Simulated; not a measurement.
# KCrF6Cs2, PBE: a self-consistent calculation at fixed positions

Program: an electronic-structure code (development build), plane waves with its own PAW datasets. The cell matches entry 1532263 of the Crystallography Open Database, at 1.003 times its volume per atom.

## Input

Lengths are in Å, energies in eV and positions fractional. Keys for the starting density, mixing and convergence are left out.

```yaml
crystal:
  lattice:
    - [0.0, 4.50705236, 4.50705236]
    - [4.50705236, 0.0, 4.50705236]
    - [4.50705236, 4.50705236, 0.0]
  atoms:
    - { symbol: K, position: [0.5, 0.5, 0.5] }
    - { symbol: Cr, position: [0.0, 0.0, 0.0], spin: 3.0 }
    - { symbol: F, position: [0.785, 0.215, 0.215] }
    - { symbol: F, position: [0.215, 0.785, 0.215] }
    - { symbol: F, position: [0.215, 0.785, 0.785] }
    - { symbol: F, position: [0.785, 0.215, 0.785] }
    - { symbol: F, position: [0.215, 0.215, 0.785] }
    - { symbol: F, position: [0.785, 0.785, 0.215] }
    - { symbol: Cs, position: [0.25, 0.25, 0.25] }
    - { symbol: Cs, position: [0.75, 0.75, 0.75] }
kpoints:
  mp_grid: { grid: [4, 4, 4], shift: [0.0, 0.0, 0.0] }
magnetization:
  spin_polarized: true
scf:
  occupations: { method: gaussian, width: 0.052 }
hamiltonian:
  pseudopotentials: { kind: paw }
  xc: pbe
total_charge: -1
basis:
  ecutwfc: 420
```

## Result

- Free energy: -21109.7225 eV per cell, -2110.9723 eV per atom (its zero depends on the PAW datasets)
- Energy extrapolated to zero smearing: -21109.7189 eV per cell
- Valence electrons: 84
- k-points at the start of the run: 8
- Spin: collinear
- Total spin moment of the cell: about 4.0 μB

Electrons near each atom are the smooth valence density's integral over a sphere (radii in Å: K 1.40, Cr 1.40, F 0.96, Cs 1.40). The spheres may overlap, only waves up to 11 Å⁻¹ are summed, and the values aren't ionic charges. The spin moments are the program's own, from other spheres that don't overlap.

| Atom | Electrons | Spin moment, μB |
|---|---|---|
| K 1 | 7.95 | 0.01 |
| Cr 2 | 14.33 | 2.89 |
| F 3 | 6.74 | 0.03 |
| F 4 | 6.74 | 0.03 |
| F 5 | 6.74 | 0.03 |
| F 6 | 6.74 | 0.03 |
| F 7 | 6.74 | 0.03 |
| F 8 | 6.74 | 0.03 |
| Cs 9 | 6.74 | 0.02 |
| Cs 10 | 6.74 | 0.02 |

Long-wave Fourier components of the smooth valence density, as its integral over the cell times exp(-iG·r), in electrons:

| h k l | d, Å | Re | Im |
|---|---|---|---|
| 0 0 1 | 5.204 | 13.4 | 0.00 |
| 0 1 0 | 5.204 | 13.4 | 0.00 |
| 1 0 0 | 5.204 | 13.4 | 0.00 |
| 1 1 1 | 5.204 | 13.4 | 0.00 |
| 0 1 1 | 4.507 | 21.5 | 0.00 |
| 1 0 1 | 4.507 | 21.5 | 0.00 |
| 1 1 0 | 4.507 | 21.5 | 0.00 |
| 1 2 1 | 3.187 | 12.5 | 0.00 |
| 2 1 1 | 3.187 | 12.5 | 0.00 |
| 0 1 -1 | 3.187 | 12.5 | 0.00 |
| 1 0 -1 | 3.187 | 12.5 | 0.00 |
| 1 1 2 | 3.187 | 12.5 | 0.00 |
| 1 -1 0 | 3.187 | 12.5 | 0.00 |
| 0 1 2 | 2.718 | 2.36 | 0.00 |

This state isn't known to be the ground state.
